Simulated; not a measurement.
# Hf4Sm4Pb2, a composed functional: a self-consistent calculation at fixed positions

Program: an electronic-structure code (development build), plane waves with its own PAW datasets. The cell is a known structure type with other elements put in, at an estimated volume. It was generated, and needn't be a real material.

## Input

Lengths are in Å, energies in eV and positions fractional. Keys for the starting density, mixing and convergence are left out.

```yaml
crystal:
  lattice:
    - [8.096085, 0.0, 0.0]
    - [0.0, 8.096085, 0.0]
    - [0.0, 0.0, 3.896663]
  atoms:
    - { symbol: Hf, position: [0.3745, 0.8745, 0.0] }
    - { symbol: Hf, position: [0.1255, 0.3745, 0.0] }
    - { symbol: Hf, position: [0.6255, 0.1255, 0.0] }
    - { symbol: Hf, position: [0.8745, 0.6255, 0.0] }
    - { symbol: Sm, position: [0.176, 0.676, 0.5] }
    - { symbol: Sm, position: [0.324, 0.176, 0.5] }
    - { symbol: Sm, position: [0.824, 0.324, 0.5] }
    - { symbol: Sm, position: [0.676, 0.824, 0.5] }
    - { symbol: Pb, position: [0.0, 0.0, 0.0] }
    - { symbol: Pb, position: [0.5, 0.5, 0.0] }
kpoints:
  mp_grid: { grid: [3, 3, 5], shift: [0.5, 0.5, 0.5] }
magnetization:
  spin_polarized: false
scf:
  occupations: { method: fermi_dirac }
  lower_state_search: "off"
hamiltonian:
  pseudopotentials: { kind: paw }
  xc:
    exchange: { pbe: { weight: 1.0, kappa: 1.079, mu: 0.2758 } }
    correlation: pbesol
basis:
  ecutwfc: 420
```

## Result

- Free energy: -120630.2121 eV per cell, -12063.0212 eV per atom (its zero depends on the PAW datasets)
- Energy extrapolated to zero smearing: -120629.0753 eV per cell
- Valence electrons: 196
- k-points at the start of the run: 9
- Spin: not polarised

Electrons near each atom are the smooth valence density's integral over a sphere (radii in Å: Hf 1.40, Sm 1.40, Pb 1.40). The spheres may overlap, only waves up to 11 Å⁻¹ are summed, and the values aren't ionic charges.

| Atom | Electrons |
|---|---|
| Hf 1 | 24.11 |
| Hf 2 | 24.11 |
| Hf 3 | 24.11 |
| Hf 4 | 24.11 |
| Sm 5 | 13.92 |
| Sm 6 | 13.92 |
| Sm 7 | 13.92 |
| Sm 8 | 13.92 |
| Pb 9 | 12.14 |
| Pb 10 | 12.14 |

Long-wave Fourier components of the smooth valence density, as its integral over the cell times exp(-iG·r), in electrons:

| h k l | d, Å | Re | Im |
|---|---|---|---|
| 1 1 0 | 5.725 | -33.2 | 0.00 |
| 1 -1 0 | 5.725 | -33.2 | 0.00 |
| 0 2 0 | 4.048 | -7.33 | 0.00 |
| 2 0 0 | 4.048 | -7.33 | 0.00 |
| 0 0 1 | 3.897 | 56.2 | 0.00 |
| 1 2 0 | 3.621 | 25.7 | 0.00 |
| 1 -2 0 | 3.621 | -25.7 | 0.00 |
| 2 1 0 | 3.621 | -25.7 | 0.00 |
| 2 -1 0 | 3.621 | 25.7 | 0.00 |
| 1 1 1 | 3.221 | -12.6 | 0.00 |
| 1 1 -1 | 3.221 | -12.6 | 0.00 |
| 1 -1 1 | 3.221 | -12.6 | 0.00 |
| 1 -1 -1 | 3.221 | -12.6 | 0.00 |
| 2 2 0 | 2.862 | 26.4 | 0.00 |

This state isn't known to be the ground state.
